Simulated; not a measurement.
# HgPr, PBE0: a self-consistent calculation at fixed positions

Program: an electronic-structure code (development build), plane waves with its own PAW datasets. The cell is a known structure type with other elements put in, at an estimated volume. It was generated, and needn't be a real material.

## Input

Lengths are in Å, energies in eV and positions fractional. Keys for the starting density, mixing and convergence are left out.

```yaml
crystal:
  lattice:
    - [0.0, 3.163608, 3.163608]
    - [3.163608, 0.0, 3.163608]
    - [3.163608, 3.163608, 0.0]
  atoms:
    - { symbol: Hg, position: [0.5, 0.5, 0.5] }
    - { symbol: Pr, position: [0.0, 0.0, 0.0] }
kpoints:
  mp_grid: { grid: [3, 3, 3], shift: [0, 0, 0] }
magnetization:
  spin_polarized: false
scf:
  occupations: { method: fermi_dirac }
hamiltonian:
  pseudopotentials: { kind: paw }
  xc: pbe0
basis:
  ecutwfc: 420
```

## Result

The hybrid ran on the mesh above. Its free energy and density were then corrected to a 5×5×5 mesh, by adding the change that a PBE run showed between the two meshes.

- Free energy: -20749.1476 eV per cell, -10374.5738 eV per atom (its zero depends on the PAW datasets)
- Valence electrons: 33
- Spin: not polarised

Electrons near each atom are the smooth valence density's integral over a sphere (radii in Å: Hg 1.40, Pr 1.40). The spheres may overlap, only waves up to 11 Å⁻¹ are summed, and the values aren't ionic charges.

| Atom | Electrons |
|---|---|
| Hg 1 | 18.71 |
| Pr 2 | 10.24 |

Long-wave Fourier components of the smooth valence density, as its integral over the cell times exp(-iG·r), in electrons:

| h k l | d, Å | Re | Im |
|---|---|---|---|
| 0 0 1 | 3.653 | -7.44 | 0.00 |
| 0 1 0 | 3.653 | -7.41 | 0.00 |
| 1 0 0 | 3.653 | -7.41 | 0.00 |
| 1 1 1 | 3.653 | -7.44 | 0.00 |
| 0 1 1 | 3.164 | 18.8 | 0.00 |
| 1 0 1 | 3.164 | 18.8 | 0.00 |
| 1 1 0 | 3.164 | 18.8 | 0.00 |
| 0 1 -1 | 2.237 | 12.4 | 0.00 |
| 1 0 -1 | 2.237 | 12.4 | 0.00 |
| 1 1 2 | 2.237 | 12.4 | 0.00 |
| 1 2 1 | 2.237 | 12.4 | 0.00 |
| 1 -1 0 | 2.237 | 12.4 | 0.00 |
| 2 1 1 | 2.237 | 12.4 | 0.00 |
| 1 1 -1 | 1.908 | -5.05 | 0.00 |

A later search on this cell and these settings reached a state 176 meV per atom lower, so the state above isn't the ground state.
